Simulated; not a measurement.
# TmS2Na, PBEsol: a self-consistent calculation at fixed positions

Program: an electronic-structure code (development build), plane waves with its own PAW datasets. The cell is strained, with displaced atoms. It was generated, and needn't be a real material.

## Input

Lengths are in Å, energies in eV and positions fractional. Keys for the starting density, mixing and convergence are left out.

```yaml
crystal:
  lattice:
    - [3.876667, -0.008898, -0.001384]
    - [-1.94604, 3.360409, -0.000767]
    - [-1.943231, 1.120264, 6.548219]
  atoms:
    - { symbol: Tm, position: [0.00502, 0.992499, 0.999491] }
    - { symbol: S, position: [0.246343, 0.737974, 0.778451] }
    - { symbol: S, position: [0.73859, 0.260936, 0.22602] }
    - { symbol: Na, position: [0.500796, 0.491743, 0.505704] }
kpoints:
  mp_grid: { grid: [5, 5, 3], shift: [0.0, 0.0, 0.5] }
magnetization:
  spin_polarized: false
scf:
  occupations: { method: gaussian, width: 0.1385 }
  lower_state_search: "off"
hamiltonian:
  pseudopotentials: { kind: paw }
  xc: pbesol
basis:
  ecutwfc: 420
```

## Result

- Free energy: -16047.4595 eV per cell, -4011.8649 eV per atom (its zero depends on the PAW datasets)
- Energy extrapolated to zero smearing: -16047.3893 eV per cell
- Valence electrons: 44
- k-points at the start of the run: 38
- Spin: not polarised

Electrons near each atom are the smooth valence density's integral over a sphere (radii in Å: Tm 1.40, S 1.32, Na 1.40). The spheres may overlap, only waves up to 11 Å⁻¹ are summed, and the values aren't ionic charges.

| Atom | Electrons |
|---|---|
| Tm 1 | 20.96 |
| S 2 | 5.39 |
| S 3 | 5.36 |
| Na 4 | 8.28 |

Long-wave Fourier components of the smooth valence density, as its integral over the cell times exp(-iG·r), in electrons:

| h k l | d, Å | Re | Im |
|---|---|---|---|
| 0 0 1 | 6.548 | 14.2 | 0.33 |
| 1 -1 -1 | 3.316 | 9.17 | -1.24 |
| 0 1 0 | 3.308 | 9.18 | 0.43 |
| 1 0 0 | 3.302 | 9.48 | -0.50 |
| 0 0 2 | 3.274 | 17.6 | -0.22 |
| 1 -1 0 | 3.182 | 17.1 | -1.94 |
| 0 1 1 | 3.175 | 17.2 | 0.99 |
| 1 0 -1 | 3.172 | 17.2 | -0.72 |
| 1 -1 -2 | 2.775 | 25.8 | -0.85 |
| 0 1 -1 | 2.772 | 25.8 | 1.30 |
| 1 0 1 | 2.766 | 25.8 | -0.53 |
| 1 -1 1 | 2.555 | 6.98 | -0.54 |
| 0 1 2 | 2.551 | 6.98 | 0.91 |
| 1 0 -2 | 2.551 | 6.83 | -1.04 |

This state isn't known to be the ground state.
